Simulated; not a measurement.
# ErSb, r2SCAN: a self-consistent calculation at fixed positions

Program: an electronic-structure code (development build), plane waves with its own PAW datasets. The cell is strained, with displaced atoms. It was generated, and needn't be a real material.

## Input

Lengths are in Å, energies in eV and positions fractional. Keys for the starting density, mixing and convergence are left out.

```yaml
crystal:
  lattice:
    - [-0.096449, 3.03052, 3.098293]
    - [2.988208, -0.075232, 3.077075]
    - [3.009772, 3.030866, -0.096796]
  atoms:
    - { symbol: Er, position: [0.949627, 0.032703, 0.959613] }
    - { symbol: Sb, position: [0.471069, 0.590606, 0.501255] }
kpoints:
  mp_grid: { grid: [5, 5, 5], shift: [0.0, 0.0, 0.0] }
magnetization:
  spin_polarized: false
scf:
  occupations: { method: tetrahedron }
hamiltonian:
  pseudopotentials: { kind: paw }
  xc: r2scan
basis:
  ecutwfc: 500
```

## Result

- Free energy: -18597.3946 eV per cell, -9298.6973 eV per atom (its zero depends on the PAW datasets)
- Valence electrons: 37
- k-points at the start of the run: 63
- Spin: not polarised

Electrons near each atom are the smooth valence density's integral over a sphere (radii in Å: Er 1.40, Sb 1.40). The spheres may overlap, only waves up to 11 Å⁻¹ are summed, and the values aren't ionic charges.

| Atom | Electrons |
|---|---|
| Er 1 | 19.98 |
| Sb 2 | 13.35 |

Long-wave Fourier components of the smooth valence density, as its integral over the cell times exp(-iG·r), in electrons:

| h k l | d, Å | Re | Im |
|---|---|---|---|
| 1 0 0 | 3.605 | 5.19 | 3.15 |
| 0 0 1 | 3.603 | 5.30 | 4.14 |
| 0 1 0 | 3.572 | 7.09 | 2.26 |
| 1 1 1 | 3.457 | 5.49 | 9.51 |
| 1 1 0 | 3.134 | 23.4 | -1.86 |
| 1 0 1 | 3.067 | 21.3 | 9.49 |
| 0 1 1 | 3.045 | 22.1 | -4.23 |
| 1 0 -1 | 2.227 | 17.9 | 1.96 |
| 0 1 -1 | 2.220 | 15.8 | -8.56 |
| 1 -1 0 | 2.188 | 14.5 | 10.0 |
| 2 1 1 | 2.165 | 14.9 | 5.70 |
| 1 2 1 | 2.143 | 14.5 | -3.43 |
| 1 1 2 | 2.134 | 14.8 | 3.93 |
| 1 1 -1 | 1.910 | 4.59 | 0.58 |

This state isn't known to be the ground state.
